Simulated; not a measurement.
# Br8Sn4, a composed functional: a self-consistent calculation at fixed positions

Program: an electronic-structure code (development build), plane waves with its own PAW datasets. The cell is a known structure type with other elements put in, then strained and with its atoms displaced. It was generated, and needn't be a real material.

## Input

Lengths are in Å, energies in eV and positions fractional. Keys for the starting density, mixing and convergence are left out.

```yaml
crystal:
  lattice:
    - [8.066636, 0.005684, -0.002541]
    - [0.006715, 9.527134, 0.00061]
    - [-0.001444, 0.000293, 4.583892]
  atoms:
    - { symbol: Br, position: [0.03173, 0.857669, 0.266831] }
    - { symbol: Br, position: [0.967193, 0.149216, 0.734843] }
    - { symbol: Br, position: [0.506328, 0.658666, 0.251808] }
    - { symbol: Br, position: [0.460414, 0.35273, 0.75267] }
    - { symbol: Br, position: [0.648313, 0.076178, 0.278853] }
    - { symbol: Br, position: [0.347845, 0.926462, 0.742587] }
    - { symbol: Br, position: [0.159649, 0.42297, 0.208921] }
    - { symbol: Br, position: [0.864825, 0.586318, 0.769995] }
    - { symbol: Sn, position: [0.247744, 0.076597, 0.256601] }
    - { symbol: Sn, position: [0.763391, 0.903673, 0.753579] }
    - { symbol: Sn, position: [0.738443, 0.427544, 0.202667] }
    - { symbol: Sn, position: [0.26031, 0.587521, 0.772626] }
kpoints:
  mp_grid: { grid: [3, 2, 4], shift: [0.5, 0.0, 0.5] }
magnetization:
  spin_polarized: false
scf:
  occupations: { method: fermi_dirac, width: 0.1098 }
  lower_state_search: "off"
hamiltonian:
  pseudopotentials: { kind: paw }
  xc: { exchange: b88, correlation: lda }
basis:
  ecutwfc: 420
```

## Result

- Free energy: -47090.0308 eV per cell, -3924.1692 eV per atom (its zero depends on the PAW datasets)
- Energy extrapolated to zero smearing: -47090.0308 eV per cell
- Valence electrons: 112
- k-points at the start of the run: 12
- Spin: not polarised

Electrons near each atom are the smooth valence density's integral over a sphere (radii in Å: Br 1.40, Sn 1.40). The spheres may overlap, only waves up to 11 Å⁻¹ are summed, and the values aren't ionic charges.

| Atom | Electrons |
|---|---|
| Br 1 | 6.14 |
| Br 2 | 6.10 |
| Br 3 | 6.12 |
| Br 4 | 6.12 |
| Br 5 | 6.11 |
| Br 6 | 6.16 |
| Br 7 | 6.16 |
| Br 8 | 6.15 |
| Sn 9 | 12.00 |
| Sn 10 | 11.94 |
| Sn 11 | 11.94 |
| Sn 12 | 12.02 |

Long-wave Fourier components of the smooth valence density, as its integral over the cell times exp(-iG·r), in electrons:

| h k l | d, Å | Re | Im |
|---|---|---|---|
| 0 1 0 | 9.527 | 0.23 | 2.72 |
| 1 0 0 | 8.067 | -0.39 | -2.00 |
| 1 1 0 | 6.161 | 3.20 | 0.47 |
| 1 -1 0 | 6.152 | 4.30 | -0.61 |
| 0 2 0 | 4.764 | 26.4 | 0.02 |
| 0 0 1 | 4.584 | 4.18 | 0.56 |
| 0 1 1 | 4.131 | -20.7 | -1.09 |
| 0 1 -1 | 4.130 | 6.86 | 0.46 |
| 1 2 0 | 4.104 | -19.6 | -1.00 |
| 1 -2 0 | 4.099 | 19.7 | -1.32 |
| 2 0 0 | 4.033 | -28.1 | 3.25 |
| 1 0 -1 | 3.986 | 1.22 | -0.39 |
| 1 0 1 | 3.984 | -0.42 | 2.60 |
| 2 1 0 | 3.716 | -4.74 | -0.78 |

This state isn't known to be the ground state.
